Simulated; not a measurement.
# Ho2Mn2O8, r2SCAN: a self-consistent calculation at fixed positions

Program: an electronic-structure code (development build), plane waves with its own PAW datasets. The cell is a known structure type with other elements put in, at an estimated volume. It was generated, and needn't be a real material.

## Input

Lengths are in Å, energies in eV and positions fractional. Keys for the starting density, mixing and convergence are left out.

```yaml
crystal:
  lattice:
    - [-0.39855875, 0.0, 4.99474353]
    - [5.23585823, 0.0, 0.0]
    - [2.41864924, 5.40999118, 2.49737177]
  atoms:
    - { symbol: Ho, position: [0.87901, 0.12901, 0.24198] }
    - { symbol: Ho, position: [0.12099, 0.87099, 0.75802] }
    - { symbol: Mn, position: [0.35628, 0.60628, 0.28744] }
    - { symbol: Mn, position: [0.64372, 0.39372, 0.71256] }
    - { symbol: O, position: [0.49157, 0.28591, 0.43614] }
    - { symbol: O, position: [0.07229, 0.77795, 0.43614] }
    - { symbol: O, position: [0.50843, 0.71409, 0.56386] }
    - { symbol: O, position: [0.92771, 0.22205, 0.56386] }
    - { symbol: O, position: [0.78732, 0.44772, 0.9203] }
    - { symbol: O, position: [0.29238, 0.13198, 0.9203] }
    - { symbol: O, position: [0.21268, 0.55228, 0.0797] }
    - { symbol: O, position: [0.70762, 0.86802, 0.0797] }
kpoints:
  mp_grid: { grid: [4, 4, 4], shift: [0.5, 0.5, 0.5] }
magnetization:
  spin_polarized: false
scf:
  occupations: { method: fermi_dirac, width: 0.0142 }
  lower_state_search: standard
hamiltonian:
  pseudopotentials: { kind: paw }
  xc: r2scan
basis:
  ecutwfc: 500
```

## Result

- Free energy: -35016.7966 eV per cell, -2918.0664 eV per atom (its zero depends on the PAW datasets)
- Energy extrapolated to zero smearing: -35016.7857 eV per cell
- Valence electrons: 120
- k-points at the start of the run: 32 (the crystal's symmetry wasn't imposed)
- Spin: not polarised

Electrons near each atom are the smooth valence density's integral over a sphere (radii in Å: Ho 1.40, Mn 1.40, O 0.95). The spheres may overlap, only waves up to 11 Å⁻¹ are summed, and the values aren't ionic charges.

| Atom | Electrons |
|---|---|
| Ho 1 | 18.93 |
| Ho 2 | 18.93 |
| Mn 3 | 15.35 |
| Mn 4 | 15.35 |
| O 5 | 5.64 |
| O 6 | 5.64 |
| O 7 | 5.64 |
| O 8 | 5.64 |
| O 9 | 5.65 |
| O 10 | 5.65 |
| O 11 | 5.65 |
| O 12 | 5.65 |

Long-wave Fourier components of the smooth valence density, as its integral over the cell times exp(-iG·r), in electrons:

| h k l | d, Å | Re | Im |
|---|---|---|---|
| 0 0 1 | 5.410 | -5.18 | 0.00 |
| 0 1 0 | 4.701 | 0.31 | 0.00 |
| 0 1 1 | 4.701 | -0.31 | 0.00 |
| 1 0 1 | 4.535 | 7.55 | 0.00 |
| 1 0 0 | 4.535 | 7.55 | 0.00 |
| 1 -1 1 | 3.088 | 48.0 | 0.01 |
| 1 -1 -1 | 3.088 | -48.0 | -0.01 |
| 0 1 -1 | 2.967 | 5.53 | -0.01 |
| 0 1 2 | 2.967 | -5.53 | 0.01 |
| 1 0 2 | 2.924 | 3.14 | -0.01 |
| 1 0 -1 | 2.924 | 3.14 | -0.01 |
| 1 1 0 | 2.923 | 45.5 | 0.00 |
| 1 1 2 | 2.923 | -45.5 | 0.00 |
| 0 0 2 | 2.705 | -21.4 | 0.00 |

This state isn't known to be the ground state.
